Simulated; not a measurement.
# As2Fe2Pr, r2SCAN +U: a self-consistent calculation at fixed positions

Program: an electronic-structure code (development build), plane waves with its own PAW datasets. The cell is a known structure type with other elements put in, at an estimated volume. It was generated, and needn't be a real material.

## Input

Lengths are in Å, energies in eV and positions fractional. Keys for the starting density, mixing and convergence are left out.

```yaml
crystal:
  lattice:
    - [4.159323, 0.0, 0.0]
    - [-2.079661, 3.602081, 0.0]
    - [0.0, 0.0, 6.804959]
  atoms:
    - { symbol: As, position: [0.3333, 0.6667, 0.2382] }
    - { symbol: As, position: [0.6667, 0.3333, 0.7618] }
    - { symbol: Fe, position: [0.3333, 0.6667, 0.6331] }
    - { symbol: Fe, position: [0.6667, 0.3333, 0.3669] }
    - { symbol: Pr, position: [0.0, 0.0, 0.0] }
kpoints:
  mp_grid: { grid: [5, 5, 3], shift: [0.0, 0.0, 0.0] }
magnetization:
  spin_polarized: false
scf:
  occupations: { method: fermi_dirac }
hamiltonian:
  pseudopotentials: { kind: paw }
  xc: r2scan
  hubbard:
    projectors: all-electron-ortho-atomic
    sites: [{ species: Fe, l: d, u_eff: 2.4 }]
basis:
  ecutwfc: 500
```

## Result

- Free energy: -25644.4038 eV per cell, -5128.8808 eV per atom (its zero depends on the PAW datasets)
- Energy extrapolated to zero smearing: -25644.2131 eV per cell
- Valence electrons: 75
- k-points at the start of the run: 24
- Spin: not polarised

Electrons near each atom are the smooth valence density's integral over a sphere (radii in Å: As 1.40, Fe 1.40, Pr 1.40). The spheres may overlap, only waves up to 11 Å⁻¹ are summed, and the values aren't ionic charges.

| Atom | Electrons |
|---|---|
| As 1 | 14.32 |
| As 2 | 14.32 |
| Fe 3 | 15.36 |
| Fe 4 | 15.36 |
| Pr 5 | 10.44 |

Eigenvalues of the Hubbard occupation matrices (for one spin):

- Fe 3 3d: 0.32 0.32 0.92 0.93 0.93
- Fe 4 3d: 0.32 0.32 0.92 0.93 0.93

Long-wave Fourier components of the smooth valence density, as its integral over the cell times exp(-iG·r), in electrons:

| h k l | d, Å | Re | Im |
|---|---|---|---|
| 0 0 1 | 6.805 | -7.10 | 0.00 |
| 0 1 0 | 3.602 | -16.8 | 0.00 |
| 1 0 0 | 3.602 | -16.8 | 0.00 |
| 1 -1 0 | 3.602 | -16.8 | 0.00 |
| 0 0 2 | 3.402 | -17.6 | 0.00 |
| 0 1 1 | 3.184 | 16.0 | 0.00 |
| 0 1 -1 | 3.184 | 10.2 | 0.00 |
| 1 0 1 | 3.184 | 10.2 | 0.00 |
| 1 0 -1 | 3.184 | 16.0 | 0.00 |
| 1 -1 1 | 3.184 | 16.0 | 0.00 |
| 1 -1 -1 | 3.184 | 10.2 | 0.00 |
| 0 1 2 | 2.474 | 33.3 | 0.00 |
| 0 1 -2 | 2.474 | -5.87 | 0.00 |
| 1 0 2 | 2.474 | -5.87 | 0.00 |

This state isn't known to be the ground state.
